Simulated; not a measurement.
# ReSc, PBE: a self-consistent calculation at fixed positions

Program: an electronic-structure code (development build), plane waves with its own PAW datasets. The cell is a known structure type with other elements put in, then strained and with its atoms displaced. It was generated, and needn't be a real material.

## Input

Lengths are in Å, energies in eV and positions fractional. Keys for the starting density, mixing and convergence are left out.

```yaml
crystal:
  lattice:
    - [3.290117, 0.015516, 0.002535]
    - [0.015516, 3.302238, 0.004051]
    - [0.002535, 0.004051, 3.3019]
  atoms:
    - { symbol: Re, position: [0.988658, 0.016819, 0.974691] }
    - { symbol: Sc, position: [0.50348, 0.524685, 0.477472] }
kpoints:
  mp_grid: { grid: [6, 5, 5], shift: [0.5, 0.0, 0.5] }
magnetization:
  spin_polarized: false
scf:
  occupations: { method: fermi_dirac }
  lower_state_search: "off"
hamiltonian:
  pseudopotentials: { kind: paw }
  xc: pbe
basis:
  ecutwfc: 420
```

## Result

- Free energy: -13003.4577 eV per cell, -6501.7288 eV per atom (its zero depends on the PAW datasets)
- Energy extrapolated to zero smearing: -13003.3951 eV per cell
- Valence electrons: 26
- k-points at the start of the run: 75
- Spin: not polarised

Electrons near each atom are the smooth valence density's integral over a sphere (radii in Å: Re 1.40, Sc 1.40). The spheres may overlap, only waves up to 11 Å⁻¹ are summed, and the values aren't ionic charges.

| Atom | Electrons |
|---|---|
| Re 1 | 13.53 |
| Sc 2 | 9.88 |

Long-wave Fourier components of the smooth valence density, as its integral over the cell times exp(-iG·r), in electrons:

| h k l | d, Å | Re | Im |
|---|---|---|---|
| 0 1 0 | 3.302 | 2.19 | 0.12 |
| 0 0 1 | 3.302 | 2.13 | 0.47 |
| 1 0 0 | 3.290 | 2.15 | 0.80 |
| 1 1 0 | 2.342 | 10.8 | -1.08 |
| 0 1 1 | 2.338 | 10.8 | 0.25 |
| 1 0 1 | 2.332 | 10.6 | 1.94 |
| 0 1 -1 | 2.332 | 10.4 | -2.98 |
| 1 0 -1 | 2.329 | 10.7 | -1.32 |
| 1 -1 0 | 2.320 | 10.6 | 1.68 |
| 1 1 1 | 1.913 | 0.29 | 0.64 |
| 1 1 -1 | 1.908 | 0.43 | 0.40 |
| 1 -1 -1 | 1.899 | 0.30 | 0.10 |
| 1 -1 1 | 1.898 | 0.21 | 0.32 |
| 0 2 0 | 1.651 | 5.72 | -1.52 |

This state isn't known to be the ground state.
